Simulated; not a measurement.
# Cl2Yb2O2, PBE: a self-consistent calculation at fixed positions

Program: an electronic-structure code (development build), plane waves with its own PAW datasets. The cell is a known structure type with other elements put in, then strained and with its atoms displaced. It was generated, and needn't be a real material.

## Input

Lengths are in Å, energies in eV and positions fractional. Keys for the starting density, mixing and convergence are left out.

```yaml
crystal:
  lattice:
    - [3.91312, -0.090171, -0.002559]
    - [-0.090171, 4.001437, -0.003222]
    - [-0.004291, -0.005404, 6.461933]
  atoms:
    - { symbol: Cl, position: [0.249741, 0.250605, 0.618534] }
    - { symbol: Cl, position: [0.739706, 0.741233, 0.365334] }
    - { symbol: Yb, position: [0.251773, 0.233303, 0.162025] }
    - { symbol: Yb, position: [0.760447, 0.746714, 0.824484] }
    - { symbol: O, position: [0.237144, 0.749077, 0.999454] }
    - { symbol: O, position: [0.754326, 0.258027, 0.998689] }
kpoints:
  mp_grid: { grid: [5, 5, 3], shift: [0.0, 0.5, 0.5] }
magnetization:
  spin_polarized: false
scf:
  occupations: { method: fermi_dirac, width: 0.0136 }
  lower_state_search: "off"
hamiltonian:
  pseudopotentials: { kind: paw }
  xc: pbe
basis:
  ecutwfc: 420
```

## Result

- Free energy: -30893.6115 eV per cell, -5148.9352 eV per atom (its zero depends on the PAW datasets)
- Energy extrapolated to zero smearing: -30893.6026 eV per cell
- Valence electrons: 74
- k-points at the start of the run: 38
- Spin: not polarised

Electrons near each atom are the smooth valence density's integral over a sphere (radii in Å: Cl 1.28, Yb 1.40, O 0.95). The spheres may overlap, only waves up to 11 Å⁻¹ are summed, and the values aren't ionic charges.

| Atom | Electrons |
|---|---|
| Cl 1 | 6.24 |
| Cl 2 | 6.25 |
| Yb 3 | 22.06 |
| Yb 4 | 22.02 |
| O 5 | 5.69 |
| O 6 | 5.69 |

Long-wave Fourier components of the smooth valence density, as its integral over the cell times exp(-iG·r), in electrons:

| h k l | d, Å | Re | Im |
|---|---|---|---|
| 0 0 1 | 6.462 | 24.0 | 0.52 |
| 0 1 0 | 3.998 | 1.01 | 0.10 |
| 1 0 0 | 3.910 | 1.27 | -0.03 |
| 0 1 -1 | 3.403 | 25.2 | 0.78 |
| 0 1 1 | 3.397 | -23.7 | -2.66 |
| 1 0 -1 | 3.347 | 25.5 | -2.38 |
| 1 0 1 | 3.343 | -23.3 | 0.40 |
| 0 0 2 | 3.231 | -8.37 | -1.40 |
| 1 -1 0 | 2.861 | 29.4 | -3.59 |
| 1 1 0 | 2.734 | -28.3 | -1.07 |
| 1 -1 1 | 2.617 | 2.08 | -1.52 |
| 1 -1 -1 | 2.616 | 2.71 | -2.35 |
| 1 1 -1 | 2.520 | -0.61 | 0.25 |
| 1 1 1 | 2.516 | -4.56 | -0.61 |

This state isn't known to be the ground state.
